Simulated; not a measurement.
# H2O4In2, r2SCAN50: a self-consistent calculation at fixed positions

Program: an electronic-structure code (development build), plane waves with its own PAW datasets. The cell is strained, with displaced atoms. It was generated, and needn't be a real material.

## Input

Lengths are in Å, energies in eV and positions fractional. Keys for the starting density, mixing and convergence are left out.

```yaml
crystal:
  lattice:
    - [5.453321, -0.088363, -0.012831]
    - [-0.076603, 4.633309, -0.004893]
    - [-0.007977, -0.003509, 3.271425]
  atoms:
    - { symbol: H, position: [0.519218, 0.214554, 0.980483] }
    - { symbol: H, position: [0.026296, 0.78299, 0.499276] }
    - { symbol: O, position: [0.63885, 0.031444, 0.011042] }
    - { symbol: O, position: [0.134142, 0.986582, 0.494439] }
    - { symbol: O, position: [0.365468, 0.476212, 0.006128] }
    - { symbol: O, position: [0.869707, 0.518208, 0.501972] }
    - { symbol: In, position: [0.998936, 0.268779, 0.998426] }
    - { symbol: In, position: [0.506519, 0.736164, 0.483867] }
kpoints:
  mp_grid: { grid: [2, 3, 4], shift: [0, 0, 0] }
magnetization:
  spin_polarized: false
scf:
  occupations: { method: fermi_dirac }
hamiltonian:
  pseudopotentials: { kind: paw }
  xc: r2scan50
basis:
  ecutwfc: 500
```

## Result

The hybrid ran on the mesh above. Its free energy and density were then corrected to a 4×4×6 mesh, by adding the change that an r2SCAN run showed between the two meshes.

- Free energy: -13527.5794 eV per cell, -1690.9474 eV per atom (its zero depends on the PAW datasets)
- Valence electrons: 52
- k-points at the start of the run: 14
- Spin: not polarised

Electrons near each atom are the smooth valence density's integral over a sphere (radii in Å: H 0.66, O 0.95, In 1.40). The spheres may overlap, only waves up to 11 Å⁻¹ are summed, and the values aren't ionic charges.

| Atom | Electrons |
|---|---|
| H 1 | 0.82 |
| H 2 | 0.83 |
| O 3 | 5.86 |
| O 4 | 5.84 |
| O 5 | 5.77 |
| O 6 | 5.78 |
| In 7 | 11.48 |
| In 8 | 11.38 |

Long-wave Fourier components of the smooth valence density, as the integral over the cell of the density times exp(-iG·r), in electrons:

| h k l | d, Å | Re | Im |
|---|---|---|---|
| 1 0 0 | 5.451 | 0.27 | 0.46 |
| 0 1 0 | 4.631 | -1.82 | -0.79 |
| 1 -1 0 | 3.588 | -0.21 | 14.1 |
| 1 1 0 | 3.474 | -0.22 | -13.7 |
| 0 0 1 | 3.271 | 0.02 | -1.30 |
| 1 0 -1 | 2.811 | 1.68 | -1.01 |
| 1 0 1 | 2.799 | 1.61 | 0.95 |
| 2 0 0 | 2.725 | 12.6 | -0.64 |
| 0 1 -1 | 2.675 | -0.97 | -16.3 |
| 0 1 1 | 2.669 | 0.45 | -16.8 |
| 1 -1 -1 | 2.419 | -2.54 | 11.2 |
| 1 -1 1 | 2.416 | -0.98 | 11.0 |
| 1 1 -1 | 2.387 | -0.44 | 11.7 |
| 2 -1 0 | 2.383 | -1.78 | -15.0 |

This state isn't known to be the ground state.
